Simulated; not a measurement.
# ScSnCo2, a composed functional: a self-consistent calculation at fixed positions

Program: an electronic-structure code (development build), plane waves with its own PAW datasets. The cell is a known structure type with other elements put in, at an estimated volume. It was generated, and needn't be a real material.

## Input

Lengths are in Å, energies in eV and positions fractional. Keys for the starting density, mixing and convergence are left out.

```yaml
crystal:
  lattice:
    - [0.0, 3.166817, 3.166817]
    - [3.166817, 0.0, 3.166817]
    - [3.166817, 3.166817, 0.0]
  atoms:
    - { symbol: Sc, position: [0.5, 0.5, 0.5] }
    - { symbol: Sn, position: [0.0, 0.0, 0.0] }
    - { symbol: Co, position: [0.25, 0.25, 0.25] }
    - { symbol: Co, position: [0.75, 0.75, 0.75] }
kpoints:
  mp_grid: { grid: [5, 5, 5], shift: [0.0, 0.0, 0.0] }
magnetization:
  spin_polarized: false
scf:
  occupations: { method: fermi_dirac }
  lower_state_search: "off"
hamiltonian:
  pseudopotentials: { kind: paw }
  xc:
    exchange: { pbe: { weight: 1.0, kappa: 0.914, mu: 0.1117 } }
    correlation: pbe
basis:
  ecutwfc: 420
```

## Result

- Free energy: -18203.3645 eV per cell, -4550.8411 eV per atom (its zero depends on the PAW datasets)
- Energy extrapolated to zero smearing: -18203.2940 eV per cell
- Valence electrons: 59
- k-points at the start of the run: 10
- Spin: not polarised

Electrons near each atom are the smooth valence density's integral over a sphere (radii in Å: Sc 1.40, Sn 1.40, Co 1.39). The spheres may overlap, only waves up to 11 Å⁻¹ are summed, and the values aren't ionic charges.

| Atom | Electrons |
|---|---|
| Sc 1 | 9.72 |
| Sn 2 | 12.40 |
| Co 3 | 16.64 |
| Co 4 | 16.64 |

Long-wave Fourier components of the smooth valence density, as its integral over the cell times exp(-iG·r), in electrons:

| h k l | d, Å | Re | Im |
|---|---|---|---|
| 0 0 1 | 3.657 | 2.12 | 0.00 |
| 0 1 0 | 3.657 | 2.12 | 0.00 |
| 1 0 0 | 3.657 | 2.12 | 0.00 |
| 1 1 1 | 3.657 | 2.12 | 0.00 |
| 0 1 1 | 3.167 | -10.8 | 0.00 |
| 1 0 1 | 3.167 | -10.8 | 0.00 |
| 1 1 0 | 3.167 | -10.8 | 0.00 |
| 0 1 -1 | 2.239 | 31.6 | 0.00 |
| 1 0 -1 | 2.239 | 31.6 | 0.00 |
| 1 1 2 | 2.239 | 31.6 | 0.00 |
| 1 -1 0 | 2.239 | 31.6 | 0.00 |
| 1 2 1 | 2.239 | 31.6 | 0.00 |
| 2 1 1 | 2.239 | 31.6 | 0.00 |
| 0 1 2 | 1.910 | 1.09 | 0.00 |

This state isn't known to be the ground state.
